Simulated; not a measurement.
# SeY2O2, PBE with spin-orbit coupling: a self-consistent calculation at fixed positions

Program: an electronic-structure code (development build), plane waves with its own PAW datasets. The cell is a known structure type with other elements put in, at an estimated volume. It was generated, and needn't be a real material.

## Input

Lengths are in Å, energies in eV and positions fractional. Keys for the starting density, mixing and convergence are left out.

```yaml
crystal:
  lattice:
    - [0.0, 3.83255, 0.0]
    - [3.83255, 0.0, 0.0]
    - [1.916275, 1.916275, -6.074834]
  atoms:
    - { symbol: Se, position: [0.0, 0.0, 0.0] }
    - { symbol: "Y", position: [0.344, 0.344, 0.312] }
    - { symbol: "Y", position: [0.656, 0.656, 0.688] }
    - { symbol: O, position: [0.25, 0.75, 0.5] }
    - { symbol: O, position: [0.75, 0.25, 0.5] }
kpoints:
  mp_grid: { grid: [5, 5, 3], shift: [0.0, 0.0, 0.5] }
magnetization:
  noncollinear: true
  spin_orbit: true
scf:
  occupations: { method: gaussian, width: 0.0337 }
hamiltonian:
  pseudopotentials: { kind: paw_fr }
  xc: pbe
basis:
  ecutwfc: 420
```

## Result

- Free energy: -14313.2767 eV per cell, -2862.6553 eV per atom (its zero depends on the PAW datasets)
- Energy extrapolated to zero smearing: -14313.2767 eV per cell
- Valence electrons: 50
- k-points at the start of the run: 24
- Spin: spinor wavefunctions, with every site's spin moment under 0.01 μB

Electrons near each atom are the smooth valence density's integral over a sphere (radii in Å: Se 1.40, Y 1.40, O 0.95). The spheres may overlap, only waves up to 11 Å⁻¹ are summed, and the values aren't ionic charges.

| Atom | Electrons |
|---|---|
| Se 1 | 15.02 |
| Y 2 | 8.99 |
| Y 3 | 8.99 |
| O 4 | 5.76 |
| O 5 | 5.76 |

Long-wave Fourier components of the smooth valence density, as the integral over the cell of the density times exp(-iG·r), in electrons:

| h k l | d, Å | Re | Im |
|---|---|---|---|
| 0 0 1 | 6.075 | -3.61 | 0.00 |
| 0 1 0 | 3.655 | 5.23 | 0.00 |
| 0 1 1 | 3.655 | 5.23 | 0.00 |
| 1 0 0 | 3.655 | 5.23 | 0.00 |
| 1 0 1 | 3.655 | 5.23 | 0.00 |
| 0 0 2 | 3.037 | 12.7 | 0.00 |
| 0 1 2 | 2.784 | 19.9 | 0.00 |
| 0 1 -1 | 2.784 | 19.9 | 0.00 |
| 1 0 2 | 2.784 | 19.9 | 0.00 |
| 1 0 -1 | 2.784 | 19.9 | 0.00 |
| 1 1 1 | 2.710 | 10.9 | 0.00 |
| 1 -1 0 | 2.710 | 10.9 | 0.00 |
| 1 1 0 | 2.475 | 14.1 | 0.00 |
| 1 1 2 | 2.475 | 14.1 | 0.00 |

This state isn't known to be the ground state.
